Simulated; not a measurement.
# Sn2S2Ni3, PBE: a self-consistent calculation at fixed positions

Program: an electronic-structure code (development build), plane waves with its own PAW datasets. The cell is strained, with displaced atoms. It was generated, and needn't be a real material.

## Input

Lengths are in Å, energies in eV and positions fractional. Keys for the starting density, mixing and convergence are left out.

```yaml
crystal:
  lattice:
    - [5.443408, 0.006125, 0.004462]
    - [2.670908, 4.591497, -0.06812]
    - [2.670997, 1.444919, 4.310235]
  atoms:
    - { symbol: Sn, position: [0.486028, 0.510014, 0.509105] }
    - { symbol: S, position: [0.216013, 0.212783, 0.223649] }
    - { symbol: S, position: [0.76321, 0.78434, 0.801892] }
    - { symbol: Sn, position: [0.010409, 0.993141, 0.987577] }
    - { symbol: Ni, position: [0.986968, 0.518815, 0.505071], spin: 2, spin_axis: [-0.20844, -0.64708, 0.73338] }
    - { symbol: Ni, position: [0.502702, 0.020711, 0.475911], spin: 2, spin_axis: [0.18786, 0.81802, 0.54364] }
    - { symbol: Ni, position: [0.488453, 0.473933, 0.009839], spin: 2, spin_axis: [-0.9662, 0.00075, 0.25779] }
kpoints:
  mp_grid: { grid: [4, 4, 4], shift: [0.5, 0.0, 0.0] }
magnetization:
  noncollinear: true
  spin_orbit: false
scf:
  occupations: { method: fermi_dirac, width: 0.0132 }
hamiltonian:
  pseudopotentials: { kind: paw }
  xc: pbe
basis:
  ecutwfc: 420
```

## Result

- Free energy: -31373.8795 eV per cell, -4481.9828 eV per atom (its zero depends on the PAW datasets)
- Energy extrapolated to zero smearing: -31373.8787 eV per cell
- Valence electrons: 94
- k-points at the start of the run: 64
- Spin: spinor wavefunctions, with every site's spin moment under 0.01 μB

Electrons near each atom are the smooth valence density's integral over a sphere (radii in Å: Sn 1.40, S 1.32, Ni 1.38). The spheres may overlap, only waves up to 11 Å⁻¹ are summed, and the values aren't ionic charges.

| Atom | Electrons |
|---|---|
| Sn 1 | 12.29 |
| S 2 | 5.72 |
| S 3 | 5.57 |
| Sn 4 | 12.32 |
| Ni 5 | 18.20 |
| Ni 6 | 18.17 |
| Ni 7 | 18.21 |

Long-wave Fourier components of the smooth valence density, as its integral over the cell times exp(-iG·r), in electrons:

| h k l | d, Å | Re | Im |
|---|---|---|---|
| 1 0 0 | 4.404 | -14.4 | -1.11 |
| 0 1 0 | 4.373 | -13.6 | -1.62 |
| 1 1 1 | 4.353 | 41.9 | 2.66 |
| 0 0 1 | 4.330 | -13.5 | -1.56 |
| 1 1 0 | 3.831 | -2.53 | 5.83 |
| 1 0 1 | 3.830 | -2.36 | 1.62 |
| 0 1 1 | 3.685 | -2.22 | -3.61 |
| 2 1 1 | 2.721 | 5.36 | -2.36 |
| 0 1 -1 | 2.696 | 6.78 | -0.32 |
| 1 -1 0 | 2.677 | 6.03 | -4.65 |
| 1 0 -1 | 2.657 | 5.57 | -4.71 |
| 1 2 1 | 2.654 | 5.19 | -3.46 |
| 1 1 2 | 2.634 | 4.28 | 0.82 |
| 2 0 1 | 2.318 | -13.1 | -3.09 |

This state isn't known to be the ground state.
